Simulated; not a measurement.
# Sc4Ru4, PBE: a self-consistent calculation at fixed positions

Program: an electronic-structure code (development build), plane waves with its own PAW datasets. The cell is strained, with displaced atoms. It was generated, and needn't be a real material.

## Input

Lengths are in Å, energies in eV and positions fractional. Keys for the starting density, mixing and convergence are left out.

```yaml
crystal:
  lattice:
    - [3.241488, 3.199381, -3.216268]
    - [-3.26914, 3.195778, 3.185012]
    - [3.233213, -0.029454, 3.178539]
  atoms:
    - { symbol: Sc, position: [0.24094, 0.254272, 0.514291] }
    - { symbol: Sc, position: [0.740869, 0.729926, 0.506325] }
    - { symbol: Sc, position: [0.51844, 0.998104, 0.00439] }
    - { symbol: Sc, position: [0.000204, 0.494178, 0.003405] }
    - { symbol: Ru, position: [0.981336, 0.99577, 0.983901] }
    - { symbol: Ru, position: [0.505604, 0.507473, 0.022916] }
    - { symbol: Ru, position: [0.750708, 0.258883, 0.474056] }
    - { symbol: Ru, position: [0.227254, 0.747141, 0.477417] }
kpoints:
  mp_grid: { grid: [4, 4, 4], shift: [0.5, 0.0, 0.0] }
magnetization:
  spin_polarized: false
scf:
  occupations: { method: fermi_dirac, width: 0.0386 }
hamiltonian:
  pseudopotentials: { kind: paw }
  xc: pbe
basis:
  ecutwfc: 420
```

## Result

- Free energy: -32061.6746 eV per cell, -4007.7093 eV per atom (its zero depends on the PAW datasets)
- Energy extrapolated to zero smearing: -32061.6591 eV per cell
- Valence electrons: 108
- k-points at the start of the run: 32
- Spin: not polarised

Electrons near each atom are the smooth valence density's integral over a sphere (radii in Å: Sc 1.40, Ru 1.40). The spheres may overlap, only waves up to 11 Å⁻¹ are summed, and the values aren't ionic charges.

| Atom | Electrons |
|---|---|
| Sc 1 | 9.82 |
| Sc 2 | 9.93 |
| Sc 3 | 9.87 |
| Sc 4 | 9.92 |
| Ru 5 | 15.19 |
| Ru 6 | 15.21 |
| Ru 7 | 15.22 |
| Ru 8 | 15.18 |

Long-wave Fourier components of the smooth valence density, as its integral over the cell times exp(-iG·r), in electrons:

| h k l | d, Å | Re | Im |
|---|---|---|---|
| 1 0 0 | 5.240 | 1.97 | 3.24 |
| 0 1 0 | 5.235 | -2.35 | 0.73 |
| 1 -1 0 | 4.565 | 0.08 | 0.59 |
| 0 0 1 | 4.533 | 0.14 | -3.76 |
| 0 1 -1 | 3.462 | 1.79 | -2.13 |
| 1 0 -1 | 3.430 | -2.09 | -0.13 |
| 1 0 1 | 3.427 | -1.00 | 4.84 |
| 0 1 1 | 3.393 | 2.11 | 3.25 |
| 1 -1 1 | 3.244 | 13.6 | 7.86 |
| 1 1 0 | 3.197 | 14.1 | 0.69 |
| 1 -1 -1 | 3.189 | 14.1 | -0.02 |
| 2 -1 0 | 2.749 | -1.42 | 0.64 |
| 1 -2 0 | 2.747 | -1.73 | 0.51 |
| 1 1 -1 | 2.629 | 0.03 | 4.62 |

This state isn't known to be the ground state.
